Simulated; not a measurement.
# Br8Pa2, PBE: a self-consistent calculation at fixed positions

Program: an electronic-structure code (development build), plane waves with its own PAW datasets. The cell matches entry 1527192 of the Crystallography Open Database, at 1.041 times its volume per atom.

## Input

Lengths are in Å, energies in eV and positions fractional. Keys for the starting density, mixing and convergence are left out.

```yaml
crystal:
  lattice:
    - [-4.470876, 4.470876, 4.031591]
    - [4.470876, -4.470876, 4.031591]
    - [4.470876, 4.470876, -4.031591]
  atoms:
    - { symbol: Br, position: [0.361, 0.804, 0.557] }
    - { symbol: Br, position: [0.804, 0.747, 0.443] }
    - { symbol: Br, position: [0.747, 0.804, 0.943] }
    - { symbol: Br, position: [0.804, 0.361, 0.057] }
    - { symbol: Br, position: [0.639, 0.196, 0.443] }
    - { symbol: Br, position: [0.196, 0.639, 0.943] }
    - { symbol: Br, position: [0.253, 0.196, 0.057] }
    - { symbol: Br, position: [0.196, 0.253, 0.557] }
    - { symbol: Pa, position: [0.125, 0.875, 0.25] }
    - { symbol: Pa, position: [0.875, 0.125, 0.75] }
kpoints:
  mp_grid: { grid: [3, 3, 3], shift: [0.0, 0.0, 0.0] }
magnetization:
  spin_polarized: false
scf:
  occupations: { method: fermi_dirac }
  lower_state_search: "off"
hamiltonian:
  pseudopotentials: { kind: paw }
  xc: pbe
basis:
  ecutwfc: 420
```

## Result

- Free energy: -49575.3649 eV per cell, -4957.5365 eV per atom (its zero depends on the PAW datasets)
- Energy extrapolated to zero smearing: -49575.0614 eV per cell
- Valence electrons: 82
- k-points at the start of the run: 6
- Spin: not polarised

Electrons near each atom are the smooth valence density's integral over a sphere (radii in Å: Br 1.40, Pa 1.40). The spheres may overlap, only waves up to 11 Å⁻¹ are summed, and the values aren't ionic charges.

| Atom | Electrons |
|---|---|
| Br 1 | 6.12 |
| Br 2 | 6.12 |
| Br 3 | 6.12 |
| Br 4 | 6.12 |
| Br 5 | 6.12 |
| Br 6 | 6.12 |
| Br 7 | 6.12 |
| Br 8 | 6.12 |
| Pa 9 | 9.62 |
| Pa 10 | 9.62 |

Long-wave Fourier components of the smooth valence density, as its integral over the cell times exp(-iG·r), in electrons:

| h k l | d, Å | Re | Im |
|---|---|---|---|
| 0 1 0 | 5.988 | 13.6 | 0.00 |
| 0 1 -1 | 5.988 | -13.6 | 0.00 |
| 1 0 0 | 5.988 | 13.6 | 0.00 |
| 1 0 -1 | 5.988 | 13.6 | 0.00 |
| 1 -1 1 | 4.471 | -19.9 | 0.00 |
| 1 -1 -1 | 4.471 | 19.9 | 0.00 |
| 0 1 1 | 3.583 | -0.12 | 0.00 |
| 0 1 -2 | 3.583 | 0.12 | 0.00 |
| 1 0 1 | 3.583 | 0.12 | 0.00 |
| 1 0 -2 | 3.583 | 0.12 | 0.00 |
| 1 -2 0 | 3.583 | 0.12 | 0.00 |
| 1 -2 1 | 3.583 | 0.12 | 0.00 |
| 2 -1 0 | 3.583 | 0.12 | 0.00 |
| 2 -1 -1 | 3.583 | -0.12 | 0.00 |

This state isn't known to be the ground state.
